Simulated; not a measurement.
# PrO2, HSE06: a self-consistent calculation at fixed positions

Program: an electronic-structure code (development build), plane waves with its own PAW datasets. The cell is a known structure type with other elements put in, at an estimated volume. It was generated, and needn't be a real material.

## Input

Lengths are in Å, energies in eV and positions fractional. Keys for the starting density, mixing and convergence are left out.

```yaml
crystal:
  lattice:
    - [0.0, 2.755881, 2.755881]
    - [2.755881, 0.0, 2.755881]
    - [2.755881, 2.755881, 0.0]
  atoms:
    - { symbol: Pr, position: [0.0, 0.0, 0.0], spin: 2.0 }
    - { symbol: O, position: [0.25, 0.25, 0.25] }
    - { symbol: O, position: [0.75, 0.75, 0.75] }
kpoints:
  mp_grid: { grid: [6, 6, 6], shift: [0, 0, 0] }
magnetization:
  spin_polarized: true
scf:
  occupations: { method: fermi_dirac }
hamiltonian:
  pseudopotentials: { kind: paw }
  xc: hse06
basis:
  ecutwfc: 420
```

## Result

- Free energy: -8076.0307 eV per cell, -2692.0102 eV per atom (its zero depends on the PAW datasets)
- Energy extrapolated to zero smearing: -8076.0307 eV per cell
- Valence electrons: 25
- k-points at the start of the run: 16
- Spin: collinear
- Total spin moment of the cell: about 1.0 μB

Electrons near each atom are the smooth valence density's integral over a sphere (radii in Å: Pr 1.40, O 0.95). The spheres may overlap, only waves up to 11 Å⁻¹ are summed, and the values aren't ionic charges. The spin moments are the program's own, from other spheres that don't overlap.

| Atom | Electrons | Spin moment, μB |
|---|---|---|
| Pr 1 | 10.27 | 1.06 |
| O 2 | 5.69 | -0.06 |
| O 3 | 5.69 | -0.06 |

Long-wave Fourier components of the smooth valence density, as its integral over the cell times exp(-iG·r), in electrons:

| h k l | d, Å | Re | Im |
|---|---|---|---|
| 1 1 1 | 3.182 | 5.91 | 0.00 |
| 0 0 1 | 3.182 | 5.91 | 0.00 |
| 0 1 0 | 3.182 | 5.91 | 0.00 |
| 1 0 0 | 3.182 | 5.91 | 0.00 |
| 0 1 1 | 2.756 | -3.88 | 0.00 |
| 1 0 1 | 2.756 | -3.86 | 0.00 |
| 1 1 0 | 2.756 | -3.86 | 0.00 |
| 1 2 1 | 1.949 | 7.89 | 0.00 |
| 2 1 1 | 1.949 | 7.86 | 0.00 |
| 0 1 -1 | 1.949 | 7.86 | 0.00 |
| 1 0 -1 | 1.949 | 7.89 | 0.00 |
| 1 1 2 | 1.949 | 7.89 | 0.00 |
| 1 -1 0 | 1.949 | 7.89 | 0.00 |
| 0 1 2 | 1.662 | 0.96 | 0.00 |

This state isn't known to be the ground state. A hybrid can settle in a wrong state on a partly filled d or f shell, so these values are doubtful.
